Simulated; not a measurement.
# Cd5Lu2, PBE: a self-consistent calculation at fixed positions

Program: an electronic-structure code (development build), plane waves with its own PAW datasets. The cell is a crystal's, with a point defect. It was generated, and needn't be a real material.

## Input

Lengths are in Å, energies in eV and positions fractional. Keys for the starting density, mixing and convergence are left out.

```yaml
crystal:
  lattice:
    - [3.809183, 5.383301, 0.013412]
    - [3.586286, -5.231976, 0.040944]
    - [-0.036321, 0.012489, -4.956261]
  atoms:
    - { symbol: Cd, position: [0.358233, 0.141473, 0.763146] }
    - { symbol: Cd, position: [0.647418, 0.8566, 0.286526] }
    - { symbol: Cd, position: [0.14674, 0.328808, 0.217663] }
    - { symbol: Cd, position: [0.883689, 0.659649, 0.789167] }
    - { symbol: Lu, position: [0.354234, 0.613839, 0.763315] }
    - { symbol: Lu, position: [0.600001, 0.327753, 0.360993] }
    - { symbol: Cd, position: [0.81508, 0.20704, 0.756404] }
kpoints:
  mp_grid: { grid: [3, 3, 4], shift: [0.0, 0.0, 0.5] }
magnetization:
  spin_polarized: false
scf:
  occupations: { method: fermi_dirac }
  lower_state_search: "off"
hamiltonian:
  pseudopotentials: { kind: paw }
  xc: pbe
basis:
  ecutwfc: 420
```

## Result

- Free energy: -70736.1381 eV per cell, -10105.1626 eV per atom (its zero depends on the PAW datasets)
- Energy extrapolated to zero smearing: -70736.0596 eV per cell
- Valence electrons: 150
- k-points at the start of the run: 18
- Spin: not polarised

Electrons near each atom are the smooth valence density's integral over a sphere (radii in Å: Cd 1.40, Lu 1.40). The spheres may overlap, only waves up to 11 Å⁻¹ are summed, and the values aren't ionic charges.

| Atom | Electrons |
|---|---|
| Cd 1 | 18.86 |
| Cd 2 | 18.72 |
| Cd 3 | 18.75 |
| Cd 4 | 18.71 |
| Lu 5 | 22.75 |
| Lu 6 | 22.93 |
| Cd 7 | 18.82 |

Long-wave Fourier components of the smooth valence density, as its integral over the cell times exp(-iG·r), in electrons:

| h k l | d, Å | Re | Im |
|---|---|---|---|
| 1 0 0 | 6.185 | -22.5 | 9.95 |
| 0 1 0 | 5.949 | -18.2 | -22.8 |
| 1 -1 0 | 5.304 | 0.23 | 9.50 |
| 0 0 1 | 4.956 | -6.16 | 22.1 |
| 1 0 -1 | 3.885 | 3.71 | -19.7 |
| 1 0 1 | 3.850 | 27.1 | -4.08 |
| 0 1 -1 | 3.836 | 12.8 | 12.2 |
| 0 1 1 | 3.780 | -13.0 | 4.12 |
| 1 1 0 | 3.695 | -9.14 | 12.2 |
| 1 -1 1 | 3.631 | 16.5 | -6.47 |
| 1 -1 -1 | 3.611 | -11.8 | 23.7 |
| 2 -1 0 | 3.243 | 13.6 | -8.51 |
| 1 -2 0 | 3.139 | 15.8 | -10.9 |
| 2 0 0 | 3.093 | -17.3 | 10.8 |

This state isn't known to be the ground state.
